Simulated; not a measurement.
# Bi2O2I2, a composed functional: a self-consistent calculation at fixed positions

Program: an electronic-structure code (development build), plane waves with its own PAW datasets. The cell matches entry 9011784 of the Crystallography Open Database, at 0.975 times its volume per atom.

## Input

Lengths are in Å, energies in eV and positions fractional. Keys for the starting density, mixing and convergence are left out.

```yaml
crystal:
  lattice:
    - [3.976471, 0.0, 0.0]
    - [0.0, 3.976471, 0.0]
    - [0.0, 0.0, 9.063577]
  atoms:
    - { symbol: Bi, position: [0.0, 0.5, 0.132] }
    - { symbol: Bi, position: [0.5, 0.0, 0.868] }
    - { symbol: O, position: [0.0, 0.0, 0.0] }
    - { symbol: O, position: [0.5, 0.5, 0.0] }
    - { symbol: I, position: [0.0, 0.5, 0.667] }
    - { symbol: I, position: [0.5, 0.0, 0.333] }
kpoints:
  mp_grid: { grid: [5, 5, 2], shift: [0.5, 0.5, 0.5] }
magnetization:
  spin_polarized: false
scf:
  occupations: { method: fermi_dirac }
  lower_state_search: "off"
hamiltonian:
  pseudopotentials: { kind: paw }
  xc: { exchange: r2scan, correlation: pbe }
basis:
  ecutwfc: 500
```

## Result

- Free energy: -41012.3156 eV per cell, -6835.3859 eV per atom (its zero depends on the PAW datasets)
- Energy extrapolated to zero smearing: -41012.3156 eV per cell
- Valence electrons: 76
- k-points at the start of the run: 6
- Spin: not polarised

Electrons near each atom are the smooth valence density's integral over a sphere (radii in Å: Bi 1.40, O 0.95, I 1.40). The spheres may overlap, only waves up to 11 Å⁻¹ are summed, and the values aren't ionic charges.

| Atom | Electrons |
|---|---|
| Bi 1 | 12.58 |
| Bi 2 | 12.58 |
| O 3 | 5.71 |
| O 4 | 5.71 |
| I 5 | 15.13 |
| I 6 | 15.13 |

Long-wave Fourier components of the smooth valence density, as its integral over the cell times exp(-iG·r), in electrons:

| h k l | d, Å | Re | Im |
|---|---|---|---|
| 0 0 1 | 9.064 | 14.2 | 0.00 |
| 0 0 2 | 4.532 | -4.66 | 0.00 |
| 0 1 1 | 3.641 | 0.00 | -6.67 |
| 0 1 -1 | 3.641 | 0.00 | 6.67 |
| 1 0 1 | 3.641 | 0.00 | 6.67 |
| 1 0 -1 | 3.641 | 0.00 | -6.67 |
| 0 0 3 | 3.021 | 16.8 | 0.00 |
| 0 1 2 | 2.989 | 0.00 | 32.9 |
| 0 1 -2 | 2.989 | 0.00 | -32.9 |
| 1 0 2 | 2.989 | 0.00 | -32.9 |
| 1 0 -2 | 2.989 | 0.00 | 32.9 |
| 1 1 0 | 2.812 | -24.9 | 0.00 |
| 1 -1 0 | 2.812 | -24.9 | 0.00 |
| 1 1 1 | 2.686 | 8.11 | 0.00 |

This state isn't known to be the ground state.
